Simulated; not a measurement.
# PrLiO2, PBE with spin-orbit coupling: a self-consistent calculation at fixed positions

Program: an electronic-structure code (development build), plane waves with its own PAW datasets. The cell is a known structure type with other elements put in, at an estimated volume. It was generated, and needn't be a real material.

## Input

Lengths are in Å, energies in eV and positions fractional. Keys for the starting density, mixing and convergence are left out.

```yaml
crystal:
  lattice:
    - [1.585652, 2.74643, 0.0]
    - [-1.585652, 2.74643, 0.0]
    - [0.0, -1.830953, 5.689405]
  atoms:
    - { symbol: Pr, position: [0.5, 0.5, 0.5], spin: 2, spin_axis: [0.5, 0.86603, 0.0] }
    - { symbol: Li, position: [0.0, 0.0, 0.0] }
    - { symbol: O, position: [0.22, 0.22, 0.66] }
    - { symbol: O, position: [0.78, 0.78, 0.34] }
kpoints:
  mp_grid: { grid: [7, 7, 3], shift: [0.5, 0.5, 0.0] }
magnetization:
  noncollinear: true
  spin_orbit: true
scf:
  occupations: { method: fermi_dirac, width: 0.0349 }
hamiltonian:
  pseudopotentials: { kind: paw_fr }
  xc: pbe
basis:
  ecutwfc: 420
```

## Result

- Free energy: -8281.6051 eV per cell, -2070.4013 eV per atom (its zero depends on the PAW datasets)
- Energy extrapolated to zero smearing: -8281.5955 eV per cell
- Valence electrons: 28
- k-points at the start of the run: 74
- Spin: spinor wavefunctions
- Total spin moment of the cell: about (0.0, -0.1, 1.9) μB

Electrons near each atom are the smooth valence density's integral over a sphere (radii in Å: Pr 1.40, Li 1.40, O 0.95). The spheres may overlap, only waves up to 11 Å⁻¹ are summed, and the values aren't ionic charges. The spin moments are the program's own, under a smooth weight round each atom that overlaps its neighbours', so an atom can show some of a neighbour's spin and they needn't add up to the total.

| Atom | Electrons | Spin moment (x, y, z), μB |
|---|---|---|
| Pr 1 | 11.74 | -0.02, -0.09, 1.38 |
| Li 2 | 2.45 | 0.00, -0.01, 0.13 |
| O 3 | 5.91 | 0.00, -0.01, 0.16 |
| O 4 | 5.91 | 0.00, -0.01, 0.16 |

Long-wave Fourier components of the smooth valence density, as its integral over the cell times exp(-iG·r), in electrons:

| h k l | d, Å | Re | Im |
|---|---|---|---|
| 0 0 1 | 5.689 | -13.6 | 0.00 |
| 0 0 2 | 2.845 | 3.39 | 0.00 |
| 1 1 -1 | 2.712 | -1.59 | 0.00 |
| 0 1 0 | 2.712 | -1.59 | 0.00 |
| 1 0 0 | 2.712 | -1.59 | 0.00 |
| 1 1 0 | 2.614 | -1.37 | 0.00 |
| 0 1 -1 | 2.614 | -1.37 | 0.00 |
| 1 0 -1 | 2.614 | -1.37 | 0.00 |
| 0 1 1 | 2.309 | 10.5 | 0.00 |
| 1 0 1 | 2.309 | 10.5 | 0.00 |
| 1 1 -2 | 2.309 | 10.5 | 0.00 |
| 1 1 1 | 2.140 | 4.03 | 0.00 |
| 0 1 -2 | 2.140 | 4.03 | 0.00 |
| 1 0 -2 | 2.140 | 4.03 | 0.00 |

This state isn't known to be the ground state. An open f shell has many self-consistent states, and a run often ends in a higher one.
